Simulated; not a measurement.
# Si2Co2Tl, r2SCAN: a self-consistent calculation at fixed positions

Program: an electronic-structure code (development build), plane waves with its own PAW datasets. The cell is a known structure type with other elements put in, then strained and with its atoms displaced. It was generated, and needn't be a real material.

## Input

Lengths are in Å, energies in eV and positions fractional. Keys for the starting density, mixing and convergence are left out.

```yaml
crystal:
  lattice:
    - [-0.002425, 3.987118, 1.2e-05]
    - [4.016737, -0.002425, 0.014489]
    - [1.988978, 1.992331, -5.033354]
  atoms:
    - { symbol: Si, position: [0.412787, 0.402604, 0.217006] }
    - { symbol: Si, position: [0.632442, 0.609133, 0.717623] }
    - { symbol: Co, position: [0.732258, 0.267425, 0.518901] }
    - { symbol: Co, position: [0.26176, 0.682721, 0.490383] }
    - { symbol: Tl, position: [0.97351, 0.023875, 0.968978] }
kpoints:
  mp_grid: { grid: [5, 5, 4], shift: [0.0, 0.5, 0.5] }
magnetization:
  spin_polarized: false
scf:
  occupations: { method: fermi_dirac }
  lower_state_search: "off"
hamiltonian:
  pseudopotentials: { kind: paw }
  xc: r2scan
basis:
  ecutwfc: 500
```

## Result

- Free energy: -22997.9350 eV per cell, -4599.5870 eV per atom (its zero depends on the PAW datasets)
- Energy extrapolated to zero smearing: -22997.8670 eV per cell
- Valence electrons: 55
- k-points at the start of the run: 50
- Spin: not polarised

Electrons near each atom are the smooth valence density's integral over a sphere (radii in Å: Si 1.40, Co 1.39, Tl 1.40). The spheres may overlap, only waves up to 11 Å⁻¹ are summed, and the values aren't ionic charges.

| Atom | Electrons |
|---|---|
| Si 1 | 3.48 |
| Si 2 | 3.95 |
| Co 3 | 16.98 |
| Co 4 | 16.97 |
| Tl 5 | 11.29 |

Long-wave Fourier components of the smooth valence density, as its integral over the cell times exp(-iG·r), in electrons:

| h k l | d, Å | Re | Im |
|---|---|---|---|
| 0 0 1 | 5.040 | -20.3 | 2.86 |
| 0 1 0 | 3.741 | -1.72 | -2.29 |
| 0 1 1 | 3.722 | 16.1 | 1.24 |
| 1 0 0 | 3.708 | 3.06 | 1.74 |
| 1 0 1 | 3.708 | 5.77 | 2.80 |
| 1 -1 0 | 2.831 | -14.7 | 4.97 |
| 1 1 1 | 2.828 | -15.3 | -2.03 |
| 0 1 -1 | 2.587 | 10.2 | -1.35 |
| 1 0 -1 | 2.570 | 10.7 | -0.20 |
| 1 0 2 | 2.570 | 7.78 | 3.18 |
| 0 1 2 | 2.568 | -3.53 | 0.71 |
| 0 0 2 | 2.520 | 26.6 | 0.34 |
| 1 -1 1 | 2.474 | 26.2 | -0.93 |
| 1 1 0 | 2.472 | 27.5 | 3.92 |

This state isn't known to be the ground state.
